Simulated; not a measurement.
# Mn3Rh3As3, PBE: a self-consistent calculation at fixed positions

Program: an electronic-structure code (development build), plane waves with its own PAW datasets. The cell matches entry 1008986 of the Crystallography Open Database, at 1.026 times its volume per atom.

## Input

Lengths are in Å, energies in eV and positions fractional. Keys for the starting density, mixing and convergence are left out.

```yaml
crystal:
  lattice:
    - [6.537435, 0.0, 0.0]
    - [-3.268718, 5.661588, 0.0]
    - [0.0, 0.0, 3.745763]
  atoms:
    - { symbol: Mn, position: [0.58, 0.0, 0.5] }
    - { symbol: Mn, position: [0.42, 0.42, 0.5] }
    - { symbol: Mn, position: [0.0, 0.58, 0.5] }
    - { symbol: Rh, position: [0.255, 0.0, 0.0] }
    - { symbol: Rh, position: [0.745, 0.745, 0.0] }
    - { symbol: Rh, position: [0.0, 0.255, 0.0] }
    - { symbol: As, position: [0.0, 0.0, 0.5] }
    - { symbol: As, position: [0.3333, 0.6667, 0.0] }
    - { symbol: As, position: [0.6667, 0.3333, 0.0] }
kpoints:
  mp_grid: { grid: [3, 3, 5], shift: [0.0, 0.0, 0.0] }
magnetization:
  spin_polarized: false
scf:
  occupations: { method: fermi_dirac }
  lower_state_search: "off"
hamiltonian:
  pseudopotentials: { kind: paw }
  xc: pbe
basis:
  ecutwfc: 420
```

## Result

- Free energy: -45472.6585 eV per cell, -5052.5176 eV per atom (its zero depends on the PAW datasets)
- Energy extrapolated to zero smearing: -45472.3359 eV per cell
- Valence electrons: 141
- k-points at the start of the run: 12
- Spin: not polarised

Electrons near each atom are the smooth valence density's integral over a sphere (radii in Å: Mn 1.40, Rh 1.40, As 1.40). The spheres may overlap, only waves up to 11 Å⁻¹ are summed, and the values aren't ionic charges.

| Atom | Electrons |
|---|---|
| Mn 1 | 14.22 |
| Mn 2 | 14.22 |
| Mn 3 | 14.22 |
| Rh 4 | 16.41 |
| Rh 5 | 16.41 |
| Rh 6 | 16.41 |
| As 7 | 14.47 |
| As 8 | 14.34 |
| As 9 | 14.34 |

Long-wave Fourier components of the smooth valence density, as its integral over the cell times exp(-iG·r), in electrons:

| h k l | d, Å | Re | Im |
|---|---|---|---|
| 0 1 0 | 5.662 | 3.80 | 0.00 |
| 1 0 0 | 5.662 | 3.80 | 0.00 |
| 1 -1 0 | 5.662 | 3.79 | 0.00 |
| 0 0 1 | 3.746 | 13.8 | 0.00 |
| 1 1 0 | 3.269 | 6.15 | -3.91 |
| 1 -2 0 | 3.269 | 6.15 | -3.91 |
| 2 -1 0 | 3.269 | 6.15 | 3.91 |
| 0 1 1 | 3.124 | -2.19 | 0.00 |
| 0 1 -1 | 3.124 | -2.19 | 0.00 |
| 1 0 1 | 3.124 | -2.19 | 0.00 |
| 1 0 -1 | 3.124 | -2.19 | 0.00 |
| 1 -1 1 | 3.124 | -2.20 | 0.00 |
| 1 -1 -1 | 3.124 | -2.20 | 0.00 |
| 0 2 0 | 2.831 | 10.5 | 0.00 |

This state isn't known to be the ground state.
